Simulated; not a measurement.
# Sr2Sb2Li2, r2SCAN0: a self-consistent calculation at fixed positions

Program: an electronic-structure code (development build), plane waves with its own PAW datasets. The cell is a known structure type with other elements put in, then strained and with its atoms displaced. It was generated, and needn't be a real material.

## Input

Lengths are in Å, energies in eV and positions fractional. Keys for the starting density, mixing and convergence are left out.

```yaml
crystal:
  lattice:
    - [4.600388, -0.068212, -0.077165]
    - [-2.359267, 4.236039, -0.016602]
    - [-0.142004, -0.117264, 8.938721]
  atoms:
    - { symbol: Sr, position: [0.961601, 0.009375, 0.988485] }
    - { symbol: Sr, position: [0.97724, 0.978325, 0.506058] }
    - { symbol: Sb, position: [0.751589, 0.391551, 0.256154] }
    - { symbol: Sb, position: [0.29714, 0.659995, 0.726648] }
    - { symbol: Li, position: [0.341712, 0.612399, 0.263807] }
    - { symbol: Li, position: [0.727267, 0.359949, 0.736794] }
kpoints:
  mp_grid: { grid: [3, 3, 1], shift: [0, 0, 0] }
magnetization:
  spin_polarized: false
scf:
  occupations: { method: fermi_dirac }
hamiltonian:
  pseudopotentials: { kind: paw }
  xc: r2scan0
basis:
  ecutwfc: 500
```

## Result

The hybrid ran on the mesh above. Its free energy and density were then corrected to a 5×4×2 mesh, by adding the change that an r2SCAN run showed between the two meshes.

- Free energy: -20524.0495 eV per cell, -3420.6749 eV per atom (its zero depends on the PAW datasets)
- Valence electrons: 56
- k-points at the start of the run: 5
- Spin: not polarised

Electrons near each atom are the smooth valence density's integral over a sphere (radii in Å: Sr 1.40, Sb 1.40, Li 1.40). The spheres may overlap, only waves up to 11 Å⁻¹ are summed, and the values aren't ionic charges.

| Atom | Electrons |
|---|---|
| Sr 1 | 7.94 |
| Sr 2 | 8.00 |
| Sb 3 | 13.27 |
| Sb 4 | 13.31 |
| Li 5 | 2.91 |
| Li 6 | 2.92 |

Long-wave Fourier components of the smooth valence density, as the integral over the cell of the density times exp(-iG·r), in electrons:

| h k l | d, Å | Re | Im |
|---|---|---|---|
| 0 0 1 | 8.933 | -3.12 | 0.79 |
| 0 0 2 | 4.466 | -14.4 | -2.04 |
| 0 1 0 | 4.199 | -5.45 | 2.68 |
| 1 -1 0 | 4.084 | -4.06 | 2.27 |
| 1 0 0 | 3.983 | 7.41 | 3.10 |
| 0 1 -1 | 3.841 | 14.3 | -5.75 |
| 0 1 1 | 3.762 | -11.3 | 1.34 |
| 1 -1 -1 | 3.737 | 13.8 | 1.33 |
| 1 0 -1 | 3.696 | -16.2 | 3.28 |
| 1 -1 1 | 3.691 | -11.5 | 0.16 |
| 1 0 1 | 3.583 | 16.6 | -0.12 |
| 0 1 -2 | 3.102 | 21.5 | -2.22 |
| 1 -1 -2 | 3.039 | 20.1 | -0.43 |
| 1 0 -2 | 3.036 | 15.5 | -0.16 |

This state isn't known to be the ground state.
